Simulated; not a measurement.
# H8Ca4, a composed functional: a self-consistent calculation at fixed positions

Program: an electronic-structure code (development build), plane waves with its own PAW datasets. The cell is strained, with displaced atoms. It was generated, and needn't be a real material.

## Input

Lengths are in Å, energies in eV and positions fractional. Keys for the starting density, mixing and convergence are left out.

```yaml
crystal:
  lattice:
    - [6.226142, -0.139431, 0.038958]
    - [-0.084271, 3.659726, -0.01789]
    - [0.044554, -0.033853, 6.884462]
  atoms:
    - { symbol: H, position: [0.363679, 0.245554, 0.433708] }
    - { symbol: H, position: [0.159216, 0.722969, 0.927018] }
    - { symbol: H, position: [0.857375, 0.240843, 0.07193] }
    - { symbol: H, position: [0.637533, 0.769935, 0.587564] }
    - { symbol: Ca, position: [0.22825, 0.257586, 0.105495] }
    - { symbol: Ca, position: [0.259966, 0.75953, 0.613751] }
    - { symbol: Ca, position: [0.745213, 0.247774, 0.384646] }
    - { symbol: Ca, position: [0.756283, 0.771415, 0.903319] }
    - { symbol: H, position: [0.981435, 0.263399, 0.667136] }
    - { symbol: H, position: [0.524274, 0.763039, 0.166593] }
    - { symbol: H, position: [0.474926, 0.250413, 0.825301] }
    - { symbol: H, position: [0.013186, 0.763216, 0.317894] }
kpoints:
  mp_grid: { grid: [3, 5, 3], shift: [0.5, 0.5, 0.0] }
magnetization:
  spin_polarized: false
scf:
  occupations: { method: methfessel_paxton, width: 0.1047 }
  lower_state_search: "off"
hamiltonian:
  pseudopotentials: { kind: paw }
  xc:
    exchange: { pbe: { weight: 1.0, kappa: 1.031, mu: 0.2337 } }
    correlation: pbe
basis:
  ecutwfc: 420
```

## Result

- Free energy: -7424.5160 eV per cell, -618.7097 eV per atom (its zero depends on the PAW datasets)
- Energy extrapolated to zero smearing: -7424.5160 eV per cell
- Valence electrons: 48
- k-points at the start of the run: 23
- Spin: not polarised

Electrons near each atom are the smooth valence density's integral over a sphere (radii in Å: H 0.66, Ca 1.40). The spheres may overlap, only waves up to 11 Å⁻¹ are summed, and the values aren't ionic charges.

| Atom | Electrons |
|---|---|
| H 1 | 0.67 |
| H 2 | 0.68 |
| H 3 | 0.69 |
| H 4 | 0.67 |
| Ca 5 | 8.41 |
| Ca 6 | 8.40 |
| Ca 7 | 8.39 |
| Ca 8 | 8.41 |
| H 9 | 0.62 |
| H 10 | 0.63 |
| H 11 | 0.62 |
| H 12 | 0.63 |

Long-wave Fourier components of the smooth valence density, as the integral over the cell of the density times exp(-iG·r), in electrons:

| h k l | d, Å | Re | Im |
|---|---|---|---|
| 0 0 1 | 6.884 | 0.97 | -0.32 |
| 1 0 0 | 6.221 | 0.54 | 0.05 |
| 1 0 1 | 4.644 | 3.07 | -0.49 |
| 1 0 -1 | 4.587 | 0.81 | 1.08 |
| 0 1 0 | 3.657 | 1.16 | -0.09 |
| 0 0 2 | 3.442 | 5.57 | -0.49 |
| 0 1 -1 | 3.242 | 13.4 | -0.29 |
| 0 1 1 | 3.217 | -13.5 | 0.85 |
| 1 -1 0 | 3.217 | -0.31 | 1.87 |
| 2 0 0 | 3.111 | -20.5 | -0.61 |
| 1 1 0 | 3.092 | -0.15 | 0.18 |
| 1 0 2 | 3.028 | -19.4 | -0.05 |
| 1 0 -2 | 2.996 | 19.4 | 0.73 |
| 1 -1 1 | 2.931 | 15.1 | 1.19 |

This state isn't known to be the ground state.
